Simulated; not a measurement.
# Ho2Os4, PBE: a self-consistent calculation at fixed positions

Program: an electronic-structure code (development build), plane waves with its own PAW datasets. The cell is a known structure type with other elements put in, then strained and with its atoms displaced. It was generated, and needn't be a real material.

## Input

Lengths are in Å, energies in eV and positions fractional. Keys for the starting density, mixing and convergence are left out.

```yaml
crystal:
  lattice:
    - [0.023433, 3.856769, 3.890484]
    - [3.859792, 0.00205, 3.911868]
    - [3.828481, 3.846843, 0.03336]
  atoms:
    - { symbol: Ho, position: [0.011496, 0.970002, 0.990565] }
    - { symbol: Ho, position: [0.305759, 0.233395, 0.245066] }
    - { symbol: Os, position: [0.641907, 0.635289, 0.594043] }
    - { symbol: Os, position: [0.114445, 0.61746, 0.626209] }
    - { symbol: Os, position: [0.613316, 0.648747, 0.146809] }
    - { symbol: Os, position: [0.628788, 0.092522, 0.628813] }
kpoints:
  mp_grid: { grid: [4, 4, 4], shift: [0.0, 0.5, 0.0] }
magnetization:
  spin_polarized: false
scf:
  occupations: { method: fermi_dirac }
  lower_state_search: "off"
hamiltonian:
  pseudopotentials: { kind: paw }
  xc: pbe
basis:
  ecutwfc: 420
```

## Result

- Free energy: -68172.5303 eV per cell, -11362.0884 eV per atom (its zero depends on the PAW datasets)
- Energy extrapolated to zero smearing: -68171.8648 eV per cell
- Valence electrons: 106
- k-points at the start of the run: 32
- Spin: not polarised

Electrons near each atom are the smooth valence density's integral over a sphere (radii in Å: Ho 1.40, Os 1.40). The spheres may overlap, only waves up to 11 Å⁻¹ are summed, and the values aren't ionic charges.

| Atom | Electrons |
|---|---|
| Ho 1 | 19.04 |
| Ho 2 | 19.06 |
| Os 3 | 14.93 |
| Os 4 | 14.83 |
| Os 5 | 14.91 |
| Os 6 | 14.86 |

Long-wave Fourier components of the smooth valence density, as the integral over the cell of the density times exp(-iG·r), in electrons:

| h k l | d, Å | Re | Im |
|---|---|---|---|
| 1 1 1 | 4.475 | 3.42 | 2.17 |
| 0 1 0 | 4.472 | 4.12 | 7.00 |
| 1 0 0 | 4.439 | -5.17 | 1.27 |
| 0 0 1 | 4.423 | -2.47 | -1.19 |
| 1 1 0 | 3.884 | -5.74 | 5.62 |
| 1 0 1 | 3.851 | 1.31 | 4.76 |
| 0 1 1 | 3.832 | 2.72 | 1.19 |
| 1 2 1 | 2.748 | 24.3 | -1.13 |
| 2 1 1 | 2.739 | 23.2 | -6.32 |
| 0 1 -1 | 2.730 | 25.0 | -0.91 |
| 1 -1 0 | 2.719 | 23.4 | -5.65 |
| 1 1 2 | 2.713 | 25.0 | 3.55 |
| 1 0 -1 | 2.709 | 23.9 | -11.1 |
| 2 2 1 | 2.348 | 18.1 | -12.7 |

This state isn't known to be the ground state. Spin polarisation was switched off, and a magnetic state may lie much lower.
